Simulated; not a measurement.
# S2Rb, a composed functional: a self-consistent calculation at fixed positions

Program: an electronic-structure code (development build), plane waves with its own PAW datasets. The cell is a crystal's, with a point defect. It was generated, and needn't be a real material.

## Input

Lengths are in Å, energies in eV and positions fractional. Keys for the starting density, mixing and convergence are left out.

```yaml
crystal:
  lattice:
    - [4.255938, -0.006008, 0.056546]
    - [-2.133172, 3.645781, 0.055648]
    - [-2.029098, 1.38967, 7.426778]
  atoms:
    - { symbol: S, position: [0.299615, 0.726486, 0.701953] }
    - { symbol: S, position: [0.839059, 0.288584, 0.301822] }
    - { symbol: Rb, position: [0.987829, 0.083101, 0.964101] }
kpoints:
  mp_grid: { grid: [5, 5, 3], shift: [0.0, 0.0, 0.0] }
magnetization:
  spin_polarized: false
scf:
  occupations: { method: fermi_dirac }
  lower_state_search: "off"
hamiltonian:
  pseudopotentials: { kind: paw }
  xc:
    exchange: { pbe: { weight: 1.0, kappa: 1.233, mu: 0.2771 } }
    correlation: lda
basis:
  ecutwfc: 420
```

## Result

- Free energy: -5214.0113 eV per cell, -1738.0038 eV per atom (its zero depends on the PAW datasets)
- Energy extrapolated to zero smearing: -5213.8348 eV per cell
- Valence electrons: 21
- k-points at the start of the run: 38
- Spin: not polarised

Electrons near each atom are the smooth valence density's integral over a sphere (radii in Å: S 1.32, Rb 1.40). The spheres may overlap, only waves up to 11 Å⁻¹ are summed, and the values aren't ionic charges.

| Atom | Electrons |
|---|---|
| S 1 | 4.98 |
| S 2 | 4.86 |
| Rb 3 | 7.52 |

Long-wave Fourier components of the smooth valence density, as its integral over the cell times exp(-iG·r), in electrons:

| h k l | d, Å | Re | Im |
|---|---|---|---|
| 0 0 1 | 7.419 | 4.06 | 1.76 |
| 0 0 2 | 3.710 | -1.01 | 2.38 |
| 1 0 0 | 3.646 | 5.91 | 0.02 |
| 1 -1 -1 | 3.630 | 7.18 | 0.99 |
| 0 1 0 | 3.566 | 3.06 | -2.40 |
| 0 1 1 | 3.508 | -0.92 | -1.14 |
| 1 -1 0 | 3.493 | -1.79 | 5.25 |
| 1 0 -1 | 3.436 | -0.84 | 1.85 |
| 1 0 1 | 3.130 | 8.79 | -0.87 |
| 1 -1 -2 | 3.069 | 8.18 | -0.85 |
| 0 1 -1 | 2.983 | 8.18 | -2.98 |
| 0 1 2 | 2.884 | 7.37 | -0.55 |
| 1 -1 1 | 2.836 | 3.55 | 2.42 |
| 1 0 -2 | 2.768 | 5.37 | -2.10 |

This state isn't known to be the ground state.
